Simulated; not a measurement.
# Ca2IBa, PBE: a self-consistent calculation at fixed positions

Program: an electronic-structure code (development build), plane waves with its own PAW datasets. The cell is a known structure type with other elements put in, then strained and with its atoms displaced. It was generated, and needn't be a real material.

## Input

Lengths are in Å, energies in eV and positions fractional. Keys for the starting density, mixing and convergence are left out.

```yaml
crystal:
  lattice:
    - [4.67779, -0.002579, 0.017735]
    - [-2.341128, 4.052994, 0.013249]
    - [-2.309204, 1.395684, 8.080867]
  atoms:
    - { symbol: Ca, position: [0.243916, 0.754827, 0.711636] }
    - { symbol: Ca, position: [0.784628, 0.232046, 0.309122] }
    - { symbol: I, position: [0.985758, 0.983295, 0.980883] }
    - { symbol: Ba, position: [0.540201, 0.531765, 0.506616] }
kpoints:
  mp_grid: { grid: [5, 5, 3], shift: [0.5, 0.5, 0.5] }
magnetization:
  spin_polarized: false
scf:
  occupations: { method: fermi_dirac }
  lower_state_search: "off"
hamiltonian:
  pseudopotentials: { kind: paw }
  xc: pbe
basis:
  ecutwfc: 420
```

## Result

- Free energy: -17095.1199 eV per cell, -4273.7800 eV per atom (its zero depends on the PAW datasets)
- Energy extrapolated to zero smearing: -17095.0301 eV per cell
- Valence electrons: 47
- k-points at the start of the run: 38
- Spin: not polarised

Electrons near each atom are the smooth valence density's integral over a sphere (radii in Å: Ca 1.40, I 1.40, Ba 1.40). The spheres may overlap, only waves up to 11 Å⁻¹ are summed, and the values aren't ionic charges.

| Atom | Electrons |
|---|---|
| Ca 1 | 8.49 |
| Ca 2 | 8.48 |
| I 3 | 15.06 |
| Ba 4 | 7.56 |

Long-wave Fourier components of the smooth valence density, as its integral over the cell times exp(-iG·r), in electrons:

| h k l | d, Å | Re | Im |
|---|---|---|---|
| 0 0 1 | 8.082 | 1.64 | 2.56 |
| 0 0 2 | 4.041 | 6.50 | 4.01 |
| 1 0 0 | 4.002 | 9.28 | 2.20 |
| 1 -1 -1 | 3.997 | 8.78 | -1.70 |
| 0 1 0 | 3.989 | 8.45 | 2.39 |
| 0 1 1 | 3.855 | 3.68 | 1.87 |
| 1 -1 0 | 3.845 | 4.11 | 1.27 |
| 1 0 -1 | 3.827 | 3.83 | -1.09 |
| 1 0 1 | 3.386 | 25.6 | -0.55 |
| 1 -1 -2 | 3.368 | 25.8 | -2.68 |
| 0 1 -1 | 3.352 | 26.1 | 0.41 |
| 0 1 2 | 3.126 | 12.3 | 4.02 |
| 1 -1 1 | 3.112 | 12.2 | 0.34 |
| 1 0 -2 | 3.090 | 12.0 | -0.73 |

This state isn't known to be the ground state.
